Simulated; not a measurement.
# Rb2CaC4, PBE0: a self-consistent calculation at fixed positions

Program: an electronic-structure code (development build), plane waves with its own PAW datasets. The cell is a known structure type with other elements put in, at an estimated volume. It was generated, and needn't be a real material.

## Input

Lengths are in Å, energies in eV and positions fractional. Keys for the starting density, mixing and convergence are left out.

```yaml
crystal:
  lattice:
    - [0.0, 4.579278, 0.0]
    - [4.579278, 0.0, 0.0]
    - [2.289639, 2.289639, -7.550678]
  atoms:
    - { symbol: Rb, position: [0.35, 0.35, 0.3] }
    - { symbol: Rb, position: [0.65, 0.65, 0.7] }
    - { symbol: Ca, position: [0.0, 0.0, 0.0] }
    - { symbol: C, position: [0.15, 0.15, 0.7] }
    - { symbol: C, position: [0.85, 0.85, 0.3] }
    - { symbol: C, position: [0.0, 0.5, 0.0] }
    - { symbol: C, position: [0.5, 0.0, 0.0] }
kpoints:
  mp_grid: { grid: [3, 3, 1], shift: [0, 0, 0] }
magnetization:
  spin_polarized: false
scf:
  occupations: { method: gaussian, width: 0.1654 }
hamiltonian:
  pseudopotentials: { kind: paw }
  xc: pbe0
basis:
  ecutwfc: 420
```

## Result

The hybrid ran on the mesh above. Its free energy and density were then corrected to a 4×4×3 mesh, by adding the change that a PBE run showed between the two meshes.

- Free energy: -9337.4537 eV per cell, -1333.9220 eV per atom (its zero depends on the PAW datasets)
- Valence electrons: 44
- k-points at the start of the run: 4
- Spin: not polarised

Electrons near each atom are the smooth valence density's integral over a sphere (radii in Å: Rb 1.40, Ca 1.40, C 1.06). The spheres may overlap, only waves up to 11 Å⁻¹ are summed, and the values aren't ionic charges.

| Atom | Electrons |
|---|---|
| Rb 1 | 7.49 |
| Rb 2 | 7.49 |
| Ca 3 | 9.21 |
| C 4 | 3.10 |
| C 5 | 3.10 |
| C 6 | 3.15 |
| C 7 | 3.15 |

Long-wave Fourier components of the smooth valence density, as its integral over the cell times exp(-iG·r), in electrons:

| h k l | d, Å | Re | Im |
|---|---|---|---|
| 0 0 1 | 7.551 | 9.35 | 0.00 |
| 0 1 0 | 4.382 | 4.03 | 0.00 |
| 0 1 1 | 4.382 | 4.03 | 0.00 |
| 1 0 0 | 4.382 | 4.03 | 0.00 |
| 1 0 1 | 4.382 | 4.03 | 0.00 |
| 0 0 2 | 3.775 | -0.82 | 0.00 |
| 0 1 2 | 3.387 | 10.7 | 0.00 |
| 0 1 -1 | 3.387 | 10.7 | 0.00 |
| 1 0 2 | 3.387 | 10.7 | 0.00 |
| 1 0 -1 | 3.387 | 10.7 | 0.00 |
| 1 1 1 | 3.238 | 15.4 | 0.00 |
| 1 -1 0 | 3.238 | 15.2 | 0.00 |
| 1 1 0 | 2.976 | -2.72 | 0.00 |
| 1 1 2 | 2.976 | -2.69 | 0.00 |

This state isn't known to be the ground state.
